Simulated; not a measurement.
# NdCo5Tl6Ca2, r2SCAN: a self-consistent calculation at fixed positions

Program: an electronic-structure code (development build), plane waves with its own PAW datasets. The cell is a stack of two films. It was generated, and needn't be a real material.

## Input

Lengths are in Å, energies in eV and positions fractional. Keys for the starting density, mixing and convergence are left out.

```yaml
crystal:
  lattice:
    - [4.70293, 0.014647, 0.161537]
    - [-0.013051, -4.294034, -0.001037]
    - [0.49719, 0.003582, 14.408075]
  atoms:
    - { symbol: Nd, position: [0.129344, 0.788576, 0.175499] }
    - { symbol: Co, position: [0.404465, 0.285553, 0.030367] }
    - { symbol: Co, position: [0.669302, 0.274393, 0.167136] }
    - { symbol: Co, position: [0.904325, 0.308188, 0.025713] }
    - { symbol: Co, position: [0.640362, 0.79161, 0.255917] }
    - { symbol: Co, position: [0.66272, 0.788594, 0.064941] }
    - { symbol: Tl, position: [0.007177, 0.503212, 0.557835] }
    - { symbol: Tl, position: [0.995204, 0.500075, 0.881136] }
    - { symbol: Tl, position: [0.516973, 0.492973, 0.397792] }
    - { symbol: Tl, position: [0.50628, 0.486454, 0.730784] }
    - { symbol: Tl, position: [0.517469, 0.967989, 0.549763] }
    - { symbol: Tl, position: [0.509141, 0.992426, 0.881786] }
    - { symbol: Ca, position: [0.018378, 0.986811, 0.388834] }
    - { symbol: Ca, position: [0.023155, 0.970605, 0.716102] }
kpoints:
  mp_grid: { grid: [4, 4, 2], shift: [0.0, 0.5, 0.5] }
magnetization:
  spin_polarized: false
scf:
  occupations: { method: fermi_dirac, width: 0.1401 }
  lower_state_search: standard
hamiltonian:
  pseudopotentials: { kind: paw }
  xc: r2scan
basis:
  ecutwfc: 500
```

## Result

- Free energy: -105390.8263 eV per cell, -7527.9162 eV per atom (its zero depends on the PAW datasets)
- Energy extrapolated to zero smearing: -105390.1344 eV per cell
- Valence electrons: 197
- k-points at the start of the run: 16
- Spin: not polarised

Electrons near each atom are the smooth valence density's integral over a sphere (radii in Å: Nd 1.40, Co 1.39, Tl 1.40, Ca 1.40). The spheres may overlap, only waves up to 11 Å⁻¹ are summed, and the values aren't ionic charges.

| Atom | Electrons |
|---|---|
| Nd 1 | 11.65 |
| Co 2 | 16.76 |
| Co 3 | 16.72 |
| Co 4 | 17.07 |
| Co 5 | 16.83 |
| Co 6 | 16.69 |
| Tl 7 | 11.42 |
| Tl 8 | 11.56 |
| Tl 9 | 11.48 |
| Tl 10 | 11.44 |
| Tl 11 | 11.42 |
| Tl 12 | 11.44 |
| Ca 13 | 8.51 |
| Ca 14 | 8.54 |

Long-wave Fourier components of the smooth valence density, as its integral over the cell times exp(-iG·r), in electrons:

| h k l | d, Å | Re | Im |
|---|---|---|---|
| 0 0 1 | 14.383 | 35.9 | -22.2 |
| 0 0 2 | 7.191 | 15.3 | -23.3 |
| 0 0 3 | 4.794 | 0.40 | -11.4 |
| 1 0 0 | 4.694 | -22.4 | 31.2 |
| 1 0 1 | 4.556 | 15.8 | 26.8 |
| 1 0 -1 | 4.375 | -26.6 | 2.11 |
| 0 1 0 | 4.294 | -5.85 | -1.67 |
| 0 1 -1 | 4.115 | -12.5 | -14.1 |
| 0 1 1 | 4.114 | 5.19 | -25.2 |
| 1 0 2 | 4.061 | 16.9 | -0.62 |
| 1 0 -2 | 3.813 | -7.48 | -7.31 |
| 0 1 -2 | 3.687 | -2.51 | -24.9 |
| 0 1 2 | 3.687 | -12.3 | -26.5 |
| 0 0 4 | 3.596 | 10.3 | -11.9 |

This state isn't known to be the ground state.
